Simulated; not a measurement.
# Tl5S4Pd2Se3As, PBE: a self-consistent calculation at fixed positions

Program: an electronic-structure code (development build), plane waves with its own PAW datasets. The cell is a stack of two films. It was generated, and needn't be a real material.

## Input

Lengths are in Å, energies in eV and positions fractional. Keys for the starting density, mixing and convergence are left out.

```yaml
crystal:
  lattice:
    - [6.538844, 0.033924, -0.026414]
    - [-1.984533, 6.194188, 0.071534]
    - [-0.039856, 0.100591, 9.940759]
  atoms:
    - { symbol: Tl, position: [0.845222, 0.181977, 0.102927] }
    - { symbol: Tl, position: [0.34257, 0.190419, 0.334617] }
    - { symbol: S, position: [0.436813, 0.051199, 0.082083] }
    - { symbol: S, position: [0.494228, 0.604485, 0.296998] }
    - { symbol: S, position: [0.00695, 0.607976, 0.142341] }
    - { symbol: S, position: [0.928043, 0.029251, 0.359181] }
    - { symbol: Pd, position: [0.349667, 0.701017, 0.109717] }
    - { symbol: Pd, position: [0.842257, 0.690193, 0.32775] }
    - { symbol: Tl, position: [0.493852, 0.617793, 0.588859] }
    - { symbol: Tl, position: [0.378996, 0.866304, 0.892703] }
    - { symbol: Tl, position: [0.131556, 0.015401, 0.585255] }
    - { symbol: Se, position: [0.16915, 0.284104, 0.865948] }
    - { symbol: Se, position: [0.639196, 0.146915, 0.688388] }
    - { symbol: Se, position: [0.797837, 0.679446, 0.864444] }
    - { symbol: As, position: [0.852266, 0.358307, 0.82336] }
kpoints:
  mp_grid: { grid: [3, 3, 2], shift: [0.0, 0.5, 0.0] }
magnetization:
  spin_polarized: false
scf:
  occupations: { method: fermi_dirac }
  lower_state_search: "off"
hamiltonian:
  pseudopotentials: { kind: paw }
  xc: pbe
basis:
  ecutwfc: 420
```

## Result

- Free energy: -96033.8000 eV per cell, -6402.2533 eV per atom (its zero depends on the PAW datasets)
- Energy extrapolated to zero smearing: -96033.6563 eV per cell
- Valence electrons: 188
- k-points at the start of the run: 10
- Spin: not polarised

Electrons near each atom are the smooth valence density's integral over a sphere (radii in Å: Tl 1.40, S 1.32, Pd 1.40, Se 1.40, As 1.40). The spheres may overlap, only waves up to 11 Å⁻¹ are summed, and the values aren't ionic charges.

| Atom | Electrons |
|---|---|
| Tl 1 | 11.29 |
| Tl 2 | 11.33 |
| S 3 | 5.68 |
| S 4 | 5.56 |
| S 5 | 5.49 |
| S 6 | 5.50 |
| Pd 7 | 17.89 |
| Pd 8 | 17.63 |
| Tl 9 | 11.15 |
| Tl 10 | 11.60 |
| Tl 11 | 11.25 |
| Se 12 | 14.95 |
| Se 13 | 15.15 |
| Se 14 | 14.95 |
| As 15 | 14.50 |

Long-wave Fourier components of the smooth valence density, as its integral over the cell times exp(-iG·r), in electrons:

| h k l | d, Å | Re | Im |
|---|---|---|---|
| 0 0 1 | 9.939 | 21.6 | 9.57 |
| 1 0 0 | 6.237 | -1.95 | 7.10 |
| 0 1 0 | 6.203 | 0.66 | 5.34 |
| 0 1 1 | 5.311 | 14.2 | 4.33 |
| 1 0 -1 | 5.287 | 15.3 | -4.61 |
| 1 0 1 | 5.280 | -4.55 | -5.40 |
| 1 -1 0 | 5.258 | -0.85 | -0.12 |
| 0 1 -1 | 5.215 | -33.0 | 0.13 |
| 0 0 2 | 4.970 | -20.4 | 15.2 |
| 1 -1 -1 | 4.683 | -29.3 | 31.8 |
| 1 -1 1 | 4.612 | -35.5 | 6.96 |
| 0 1 2 | 3.918 | 9.83 | -4.10 |
| 1 0 -2 | 3.890 | 7.47 | -44.2 |
| 1 0 2 | 3.884 | -15.8 | 1.87 |

This state isn't known to be the ground state.
